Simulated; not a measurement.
# LuSi2Cr2C, PBE: a self-consistent calculation at fixed positions

Program: an electronic-structure code (development build), plane waves with its own PAW datasets. The cell is a known structure type with other elements put in, at an estimated volume. It was generated, and needn't be a real material.

## Input

Lengths are in Å, energies in eV and positions fractional. Keys for the starting density, mixing and convergence are left out.

```yaml
crystal:
  lattice:
    - [3.942798, 0.0, 0.0]
    - [0.0, 3.942798, 0.0]
    - [0.0, 0.0, 5.193217]
  atoms:
    - { symbol: Lu, position: [0.0, 0.0, 0.0] }
    - { symbol: Si, position: [0.5, 0.5, 0.224] }
    - { symbol: Si, position: [0.5, 0.5, 0.776] }
    - { symbol: Cr, position: [0.0, 0.5, 0.5] }
    - { symbol: Cr, position: [0.5, 0.0, 0.5] }
    - { symbol: C, position: [0.0, 0.0, 0.5] }
kpoints:
  mp_grid: { grid: [5, 5, 4], shift: [0.5, 0.5, 0.0] }
magnetization:
  spin_polarized: false
scf:
  occupations: { method: gaussian, width: 0.0493 }
  lower_state_search: "off"
hamiltonian:
  pseudopotentials: { kind: paw }
  xc: pbe
basis:
  ecutwfc: 420
```

## Result

- Free energy: -23012.9716 eV per cell, -3835.4953 eV per atom (its zero depends on the PAW datasets)
- Energy extrapolated to zero smearing: -23012.9684 eV per cell
- Valence electrons: 65
- k-points at the start of the run: 18
- Spin: not polarised

Electrons near each atom are the smooth valence density's integral over a sphere (radii in Å: Lu 1.40, Si 1.40, Cr 1.40, C 1.06). The spheres may overlap, only waves up to 11 Å⁻¹ are summed, and the values aren't ionic charges.

| Atom | Electrons |
|---|---|
| Lu 1 | 22.92 |
| Si 2 | 3.78 |
| Si 3 | 3.78 |
| Cr 4 | 14.20 |
| Cr 5 | 14.20 |
| C 6 | 3.96 |

Long-wave Fourier components of the smooth valence density, as its integral over the cell times exp(-iG·r), in electrons:

| h k l | d, Å | Re | Im |
|---|---|---|---|
| 0 0 1 | 5.193 | -5.13 | 0.00 |
| 0 1 0 | 3.943 | 18.7 | 0.00 |
| 1 0 0 | 3.943 | 18.7 | 0.00 |
| 0 1 1 | 3.140 | 14.8 | 0.00 |
| 0 1 -1 | 3.140 | 14.8 | 0.00 |
| 1 0 1 | 3.140 | 14.8 | 0.00 |
| 1 0 -1 | 3.140 | 14.8 | 0.00 |
| 1 1 0 | 2.788 | 2.40 | 0.00 |
| 1 -1 0 | 2.788 | 2.40 | 0.00 |
| 0 0 2 | 2.597 | 33.3 | 0.00 |
| 1 1 1 | 2.456 | 29.4 | 0.00 |
| 1 1 -1 | 2.456 | 29.4 | 0.00 |
| 1 -1 1 | 2.456 | 29.4 | 0.00 |
| 1 -1 -1 | 2.456 | 29.4 | 0.00 |

This state isn't known to be the ground state.
